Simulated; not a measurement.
# ZrW2Cl6, r2SCAN: a self-consistent calculation at fixed positions

Program: an electronic-structure code (development build), plane waves with its own PAW datasets. The cell is a slab in vacuum. It was generated, and needn't be a real material.

## Input

Lengths are in Å, energies in eV and positions fractional. Keys for the starting density, mixing and convergence are left out.

```yaml
crystal:
  lattice:
    - [9.577515, 0.0, 0.0]
    - [0.001539, 6.77646, 0.0]
    - [0.0, 0.0, 18.77515011]
  atoms:
    - { symbol: Zr, position: [0.386886, 0.374943, 0.54706597] }
    - { symbol: W, position: [0.626706, 0.879725, 0.54378736], spin: 1.0 }
    - { symbol: W, position: [0.133483, 0.878506, 0.54598228], spin: -1.0 }
    - { symbol: Cl, position: [0.375229, 0.624707, 0.45678495] }
    - { symbol: Cl, position: [0.876139, 0.122938, 0.45585766] }
    - { symbol: Cl, position: [0.882598, 0.643598, 0.45272607] }
    - { symbol: Cl, position: [0.381317, 0.140327, 0.45974079] }
    - { symbol: Cl, position: [0.629012, 0.388007, 0.54727393] }
    - { symbol: Cl, position: [0.139543, 0.381664, 0.54718196] }
kpoints:
  mp_grid: { grid: [2, 3, 1], shift: [0.5, 0.0, 0.0] }
magnetization:
  spin_polarized: true
scf:
  occupations: { method: fermi_dirac, width: 0.0833 }
hamiltonian:
  pseudopotentials: { kind: paw }
  xc: r2scan
efield:
  axis: 3
  dipole_correction: true
basis:
  ecutwfc: 500
```

## Result

- Free energy: -31485.2496 eV per cell, -3498.3611 eV per atom (its zero depends on the PAW datasets)
- Energy extrapolated to zero smearing: -31485.1924 eV per cell
- Valence electrons: 82
- k-points at the start of the run: 3
- Spin: collinear
- Total spin moment of the cell: about -0.4 μB

Electrons near each atom are the smooth valence density's integral over a sphere (radii in Å: Zr 1.40, W 1.40, Cl 1.28). The spheres may overlap, only waves up to 11 Å⁻¹ are summed, and the values aren't ionic charges. The spin moments are the program's own, from other spheres that don't overlap.

| Atom | Electrons | Spin moment, μB |
|---|---|---|
| Zr 1 | 10.12 | 0.00 |
| W 2 | 11.80 | 3.93 |
| W 3 | 11.80 | -3.94 |
| Cl 4 | 6.21 | 0.00 |
| Cl 5 | 6.02 | -0.23 |
| Cl 6 | 6.03 | -0.21 |
| Cl 7 | 6.26 | 0.00 |
| Cl 8 | 6.24 | 0.02 |
| Cl 9 | 6.23 | 0.00 |

Long-wave Fourier components of the smooth valence density, as its integral over the cell times exp(-iG·r), in electrons:

| h k l | d, Å | Re | Im |
|---|---|---|---|
| 0 0 1 | 18.775 | -77.2 | 7.37 |
| 1 0 0 | 9.578 | -8.50 | -7.46 |
| 0 0 2 | 9.388 | 63.9 | -13.2 |
| 1 0 1 | 8.532 | 10.7 | 4.37 |
| 1 0 -1 | 8.532 | 5.57 | 9.74 |
| 0 1 0 | 6.777 | 1.40 | 1.58 |
| 1 0 2 | 6.704 | -11.6 | -1.11 |
| 1 0 -2 | 6.704 | -2.48 | -10.8 |
| 0 1 1 | 6.374 | -1.44 | -1.09 |
| 0 1 -1 | 6.374 | -1.31 | -1.83 |
| 0 0 3 | 6.258 | -45.4 | 16.7 |
| 1 1 0 | 5.532 | 0.75 | 10.5 |
| 1 -1 0 | 5.531 | 9.83 | -0.70 |
| 0 1 2 | 5.495 | 1.50 | 0.52 |

This state isn't known to be the ground state.
